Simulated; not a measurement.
# ZnGeLi2, a composed functional: a self-consistent calculation at fixed positions

Program: an electronic-structure code (development build), plane waves with its own PAW datasets. The cell is strained, with displaced atoms. It was generated, and needn't be a real material.

## Input

Lengths are in Å, energies in eV and positions fractional. Keys for the starting density, mixing and convergence are left out.

```yaml
crystal:
  lattice:
    - [0.001011, 2.988932, 3.017669]
    - [3.01003, 0.000825, 3.017856]
    - [3.018931, 2.99802, -0.008076]
  atoms:
    - { symbol: Zn, position: [0.756906, 0.780925, 0.760684] }
    - { symbol: Ge, position: [0.542421, 0.582491, 0.429579] }
    - { symbol: Li, position: [0.989336, 0.031622, 0.988632] }
    - { symbol: Li, position: [0.25701, 0.174257, 0.302544] }
kpoints:
  mp_grid: { grid: [3, 3, 3], shift: [0, 0, 0] }
magnetization:
  spin_polarized: false
scf:
  occupations: { method: gaussian, width: 0.0131 }
hamiltonian:
  pseudopotentials: { kind: paw }
  xc:
    exchange: hjs_pbesol
    correlation: pbesol
    exx: { coeff: 0.286, omega: 0.221 }
basis:
  ecutwfc: 420
```

## Result

The hybrid ran on the mesh above. Its free energy and density were then corrected to a 5×5×5 mesh, by adding the change that a PBEsol run showed between the two meshes.

- Free energy: -7969.2545 eV per cell, -1992.3136 eV per atom (its zero depends on the PAW datasets)
- Valence electrons: 32
- k-points at the start of the run: 14
- Spin: not polarised

Electrons near each atom are the smooth valence density's integral over a sphere (radii in Å: Zn 1.40, Ge 1.40, Li 1.40). The spheres may overlap, only waves up to 11 Å⁻¹ are summed, and the values aren't ionic charges.

| Atom | Electrons |
|---|---|
| Zn 1 | 11.47 |
| Ge 2 | 13.23 |
| Li 3 | 2.91 |
| Li 4 | 3.26 |

Long-wave Fourier components of the smooth valence density, as the integral over the cell of the density times exp(-iG·r), in electrons:

| h k l | d, Å | Re | Im |
|---|---|---|---|
| 0 0 1 | 3.485 | -7.65 | 2.79 |
| 1 1 1 | 3.473 | -10.9 | -3.24 |
| 0 1 0 | 3.471 | -4.47 | 12.0 |
| 1 0 0 | 3.471 | -7.85 | 10.0 |
| 1 1 0 | 3.022 | -1.20 | -5.94 |
| 0 1 1 | 3.014 | 1.53 | 0.93 |
| 1 0 1 | 2.993 | 1.26 | 3.59 |
| 1 0 -1 | 2.137 | 15.5 | -4.34 |
| 1 2 1 | 2.131 | 13.6 | -8.53 |
| 0 1 -1 | 2.129 | 13.5 | -6.35 |
| 1 1 2 | 2.127 | 16.8 | -2.03 |
| 2 1 1 | 2.124 | 15.6 | -6.52 |
| 1 -1 0 | 2.120 | 16.7 | 2.58 |
| 1 1 -1 | 1.823 | 1.11 | 10.8 |

This state isn't known to be the ground state.
